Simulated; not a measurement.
# MoCs2F6, r2SCAN +U with spin-orbit coupling: a self-consistent calculation at fixed positions

Program: an electronic-structure code (development build), plane waves with its own PAW datasets. The cell is a known structure type with other elements put in, at an estimated volume. It was generated, and needn't be a real material.

## Input

Lengths are in Å, energies in eV and positions fractional. Keys for the starting density, mixing and convergence are left out.

```yaml
crystal:
  lattice:
    - [0.0, 4.51659103, 4.51659103]
    - [4.51659103, 0.0, 4.51659103]
    - [4.51659103, 4.51659103, 0.0]
  atoms:
    - { symbol: Mo, position: [0.0, 0.0, 0.0] }
    - { symbol: Cs, position: [0.25, 0.25, 0.25] }
    - { symbol: Cs, position: [0.75, 0.75, 0.75] }
    - { symbol: F, position: [0.786765943, 0.213234057, 0.213234057] }
    - { symbol: F, position: [0.213234057, 0.786765943, 0.786765943] }
    - { symbol: F, position: [0.213234057, 0.786765943, 0.213234057] }
    - { symbol: F, position: [0.786765943, 0.213234057, 0.786765943] }
    - { symbol: F, position: [0.213234057, 0.213234057, 0.786765943] }
    - { symbol: F, position: [0.786765943, 0.786765943, 0.213234057] }
kpoints:
  mp_grid: { grid: [4, 4, 4], shift: [0.0, 0.0, 0.0] }
magnetization:
  noncollinear: true
  spin_orbit: true
scf:
  occupations: { method: fermi_dirac }
hamiltonian:
  pseudopotentials: { kind: paw_fr }
  xc: r2scan
  hubbard:
    projectors: all-electron-ortho-atomic
    sites: [{ species: Mo, l: d, u_eff: 1.38 }]
basis:
  ecutwfc: 500
```

## Result

- Free energy: -21173.2649 eV per cell, -2352.5850 eV per atom (its zero depends on the PAW datasets)
- Energy extrapolated to zero smearing: -21173.2346 eV per cell
- Valence electrons: 74
- k-points at the start of the run: 36 (the crystal's symmetry wasn't imposed)
- Spin: spinor wavefunctions, with every site's spin moment under 0.01 μB

Electrons near each atom are the smooth valence density's integral over a sphere (radii in Å: Mo 1.40, Cs 1.40, F 0.96). The spheres may overlap, only waves up to 11 Å⁻¹ are summed, and the values aren't ionic charges.

| Atom | Electrons |
|---|---|
| Mo 1 | 13.48 |
| Cs 2 | 6.69 |
| Cs 3 | 6.69 |
| F 4 | 6.76 |
| F 5 | 6.76 |
| F 6 | 6.76 |
| F 7 | 6.76 |
| F 8 | 6.76 |
| F 9 | 6.76 |

Eigenvalues of the Hubbard occupation matrices (spin and orbital together):

- Mo 1 4d: 0.21 0.21 0.24 0.24 0.28 0.28 0.28 0.28 0.95 0.95

Long-wave Fourier components of the smooth valence density, as its integral over the cell times exp(-iG·r), in electrons:

| h k l | d, Å | Re | Im |
|---|---|---|---|
| 0 0 1 | 5.215 | 19.8 | 0.00 |
| 0 1 0 | 5.215 | 19.8 | 0.00 |
| 1 0 0 | 5.215 | 19.8 | 0.00 |
| 1 1 1 | 5.215 | 19.8 | 0.00 |
| 0 1 1 | 4.517 | 13.7 | 0.00 |
| 1 0 1 | 4.517 | 13.7 | 0.00 |
| 1 1 0 | 4.517 | 13.7 | 0.00 |
| 1 2 1 | 3.194 | 5.72 | 0.00 |
| 2 1 1 | 3.194 | 5.72 | 0.00 |
| 0 1 -1 | 3.194 | 5.77 | 0.00 |
| 1 0 -1 | 3.194 | 5.77 | 0.00 |
| 1 1 2 | 3.194 | 5.72 | 0.00 |
| 1 -1 0 | 3.194 | 5.77 | 0.00 |
| 0 1 2 | 2.724 | 4.92 | 0.00 |

A later search on this cell and these settings reached a state 136 meV per atom lower, so the state above isn't the ground state.
